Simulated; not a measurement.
# O8Te2Os2, a composed functional: a self-consistent calculation at fixed positions

Program: an electronic-structure code (development build), plane waves with its own PAW datasets. The cell is a known structure type with other elements put in, at an estimated volume, with no exact symmetry. It was generated, and needn't be a real material.

## Input

Lengths are in Å, energies in eV and positions fractional. Keys for the starting density, mixing and convergence are left out.

```yaml
crystal:
  lattice:
    - [4.184258, 0.0, 0.0]
    - [-0.079766, 6.436313, 0.0]
    - [-2.047972, -3.222974, 5.97836]
  atoms:
    - { symbol: O, position: [0.358, 0.786, 0.207] }
    - { symbol: Te, position: [0.3593, 0.113, 0.2257] }
    - { symbol: O, position: [0.832, 0.251, 0.494] }
    - { symbol: O, position: [0.695, 0.057, 0.1] }
    - { symbol: O, position: [0.353, 0.422, 0.22] }
    - { symbol: O, position: [0.84, 0.758, 0.508] }
    - { symbol: Os, position: [0.8841, 0.373, 0.7582] }
    - { symbol: Te, position: [0.6364, 0.8902, 0.7798] }
    - { symbol: O, position: [0.098, 0.958, 0.906] }
    - { symbol: O, position: [0.644, 0.578, 0.787] }
    - { symbol: O, position: [0.626, 0.195, 0.769] }
    - { symbol: Os, position: [0.6283, 0.6174, 0.2464] }
kpoints:
  mp_grid: { grid: [5, 3, 3], shift: [0.0, 0.0, 0.5] }
magnetization:
  spin_polarized: false
scf:
  occupations: { method: fermi_dirac, width: 0.0139 }
  lower_state_search: "off"
hamiltonian:
  pseudopotentials: { kind: paw }
  xc:
    exchange: { pbe: { weight: 1.0, kappa: 0.639, mu: 0.2055 } }
    correlation: pbe
basis:
  ecutwfc: 420
```

## Result

- Free energy: -41143.7503 eV per cell, -3428.6459 eV per atom (its zero depends on the PAW datasets)
- Energy extrapolated to zero smearing: -41143.7468 eV per cell
- Valence electrons: 112
- k-points at the start of the run: 23
- Spin: not polarised

Electrons near each atom are the smooth valence density's integral over a sphere (radii in Å: O 0.95, Te 1.40, Os 1.40). The spheres may overlap, only waves up to 11 Å⁻¹ are summed, and the values aren't ionic charges.

| Atom | Electrons |
|---|---|
| O 1 | 6.02 |
| Te 2 | 14.84 |
| O 3 | 6.01 |
| O 4 | 5.90 |
| O 5 | 6.09 |
| O 6 | 6.04 |
| Os 7 | 17.50 |
| Te 8 | 14.85 |
| O 9 | 5.90 |
| O 10 | 6.00 |
| O 11 | 6.09 |
| Os 12 | 17.63 |

Long-wave Fourier components of the smooth valence density, as its integral over the cell times exp(-iG·r), in electrons:

| h k l | d, Å | Re | Im |
|---|---|---|---|
| 0 0 1 | 5.978 | 8.11 | -0.08 |
| 0 1 -1 | 5.669 | 5.13 | -0.78 |
| 0 1 0 | 5.665 | 5.23 | -1.10 |
| 1 0 0 | 3.950 | -19.1 | 25.1 |
| 1 0 -1 | 3.948 | 19.1 | -25.2 |
| 1 -1 0 | 3.528 | 0.00 | 0.11 |
| 1 1 -1 | 3.488 | 0.08 | 0.01 |
| 0 1 -2 | 3.390 | 11.6 | 1.40 |
| 0 1 1 | 3.387 | 11.3 | 1.52 |
| 0 2 -1 | 3.218 | 44.5 | -0.18 |
| 1 -1 1 | 3.040 | -8.21 | -14.5 |
| 1 -1 -1 | 3.037 | 8.05 | 15.5 |
| 1 1 0 | 3.013 | -7.80 | -14.3 |
| 1 1 -2 | 3.013 | 7.23 | 15.2 |

This state isn't known to be the ground state.
